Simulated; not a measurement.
# Pt2Al4, PBE: a self-consistent calculation at fixed positions

Program: an electronic-structure code (development build), plane waves with its own PAW datasets. The cell is disordered. It was generated, and needn't be a real material.

## Input

Lengths are in Å, energies in eV and positions fractional. Keys for the starting density, mixing and convergence are left out.

```yaml
crystal:
  lattice:
    - [4.837396, -0.386564, -0.373436]
    - [0.076291, 4.511861, -0.068993]
    - [0.123384, -0.222863, 4.927255]
  atoms:
    - { symbol: Pt, position: [0.756058, 0.939251, 0.263812] }
    - { symbol: Pt, position: [0.105947, 0.656847, 0.599342] }
    - { symbol: Al, position: [0.276899, 0.153134, 0.378277] }
    - { symbol: Al, position: [0.603368, 0.470714, 0.726028] }
    - { symbol: Al, position: [0.290139, 0.623121, 0.107178] }
    - { symbol: Al, position: [0.017229, 0.16851, 0.859606] }
kpoints:
  mp_grid: { grid: [4, 4, 4], shift: [0.5, 0.0, 0.0] }
magnetization:
  spin_polarized: false
scf:
  occupations: { method: fermi_dirac }
  lower_state_search: "off"
hamiltonian:
  pseudopotentials: { kind: paw }
  xc: pbe
basis:
  ecutwfc: 420
```

## Result

- Free energy: -27198.0300 eV per cell, -4533.0050 eV per atom (its zero depends on the PAW datasets)
- Energy extrapolated to zero smearing: -27197.9955 eV per cell
- Valence electrons: 48
- k-points at the start of the run: 32
- Spin: not polarised

Electrons near each atom are the smooth valence density's integral over a sphere (radii in Å: Pt 1.40, Al 1.40). The spheres may overlap, only waves up to 11 Å⁻¹ are summed, and the values aren't ionic charges.

| Atom | Electrons |
|---|---|
| Pt 1 | 16.91 |
| Pt 2 | 17.16 |
| Al 3 | 2.37 |
| Al 4 | 2.05 |
| Al 5 | 2.30 |
| Al 6 | 2.21 |

Long-wave Fourier components of the smooth valence density, as its integral over the cell times exp(-iG·r), in electrons:

| h k l | d, Å | Re | Im |
|---|---|---|---|
| 0 0 1 | 4.918 | -12.3 | -5.45 |
| 1 0 0 | 4.851 | 11.7 | 3.31 |
| 0 1 0 | 4.495 | 4.47 | 15.4 |
| 1 0 -1 | 3.547 | -22.7 | -0.50 |
| 0 1 -1 | 3.428 | 4.93 | 7.44 |
| 1 -1 0 | 3.409 | -5.50 | 7.48 |
| 1 0 1 | 3.367 | 7.76 | 10.1 |
| 0 1 1 | 3.219 | 2.97 | -22.5 |
| 1 1 0 | 3.196 | -2.25 | 21.5 |
| 1 -1 1 | 2.817 | 18.5 | -7.12 |
| 1 -1 -1 | 2.787 | -3.82 | 11.9 |
| 1 1 -1 | 2.783 | -3.84 | -13.2 |
| 1 1 1 | 2.588 | 3.33 | -4.39 |
| 0 0 2 | 2.459 | -5.96 | -6.69 |

This state isn't known to be the ground state.
